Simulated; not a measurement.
# Cs2Co2Cl6, PBE +U: a self-consistent calculation at fixed positions

Program: an electronic-structure code (development build), plane waves with its own PAW datasets. The cell is strained, with displaced atoms. It was generated, and needn't be a real material.

## Input

Lengths are in Å, energies in eV and positions fractional. Keys for the starting density, mixing and convergence are left out.

```yaml
crystal:
  lattice:
    - [7.320547, -0.010867, -0.016952]
    - [-3.669684, 6.435816, 0.016041]
    - [-0.014197, 0.007315, 6.185718]
  atoms:
    - { symbol: Cs, position: [0.337099, 0.663356, 0.752294] }
    - { symbol: Cs, position: [0.684148, 0.333016, 0.234451] }
    - { symbol: Co, position: [0.012603, 0.018996, 0.009113] }
    - { symbol: Co, position: [0.994542, 0.997202, 0.49372] }
    - { symbol: Cl, position: [0.153407, 0.834989, 0.241455] }
    - { symbol: Cl, position: [0.307142, 0.159715, 0.754561] }
    - { symbol: Cl, position: [0.170039, 0.316077, 0.256685] }
    - { symbol: Cl, position: [0.855288, 0.172532, 0.755038] }
    - { symbol: Cl, position: [0.693353, 0.85525, 0.246416] }
    - { symbol: Cl, position: [0.846493, 0.706772, 0.765276] }
kpoints:
  mp_grid: { grid: [3, 3, 3], shift: [0.0, 0.5, 0.5] }
magnetization:
  spin_polarized: true
scf:
  occupations: { method: fermi_dirac }
hamiltonian:
  pseudopotentials: { kind: paw }
  xc: pbe
  hubbard:
    projectors: all-electron-ortho-atomic
    sites: [{ species: Co, l: d, u_eff: 3.49 }]
    double_counting: amf
basis:
  ecutwfc: 420
```

## Result

- Free energy: -28086.1621 eV per cell, -2808.6162 eV per atom (its zero depends on the PAW datasets)
- Energy extrapolated to zero smearing: -28086.1621 eV per cell
- Valence electrons: 94
- k-points at the start of the run: 14
- Spin: collinear
- Total spin moment of the cell: about 0.0 μB

Electrons near each atom are the smooth valence density's integral over a sphere (radii in Å: Cs 1.40, Co 1.39, Cl 1.28). The spheres may overlap, only waves up to 11 Å⁻¹ are summed, and the values aren't ionic charges. The spin moments are the program's own, from other spheres that don't overlap.

| Atom | Electrons | Spin moment, μB |
|---|---|---|
| Cs 1 | 6.66 | 0.00 |
| Cs 2 | 6.67 | 0.00 |
| Co 3 | 16.02 | 0.85 |
| Co 4 | 15.93 | -0.86 |
| Cl 5 | 6.21 | 0.00 |
| Cl 6 | 6.22 | 0.00 |
| Cl 7 | 6.23 | 0.00 |
| Cl 8 | 6.22 | 0.00 |
| Cl 9 | 6.22 | 0.00 |
| Cl 10 | 6.22 | 0.01 |

Long-wave Fourier components of the smooth valence density, as its integral over the cell times exp(-iG·r), in electrons:

| h k l | d, Å | Re | Im |
|---|---|---|---|
| 0 1 0 | 6.430 | 33.0 | -1.84 |
| 1 -1 0 | 6.370 | 33.3 | 1.91 |
| 1 0 0 | 6.354 | 34.2 | -0.80 |
| 0 0 1 | 6.186 | 1.89 | -1.45 |
| 0 1 1 | 4.463 | -1.34 | -3.02 |
| 0 1 -1 | 4.453 | 1.20 | -0.19 |
| 1 -1 -1 | 4.449 | 1.41 | -0.55 |
| 1 0 -1 | 4.439 | -1.68 | 0.60 |
| 1 -1 1 | 4.426 | -1.78 | -0.83 |
| 1 0 1 | 4.426 | 1.80 | -2.12 |
| 1 -2 0 | 3.704 | 26.7 | 1.25 |
| 1 1 0 | 3.695 | 26.7 | -1.38 |
| 2 -1 0 | 3.660 | 26.6 | -1.42 |
| 0 2 0 | 3.215 | 9.40 | -1.36 |

This state isn't known to be the ground state.
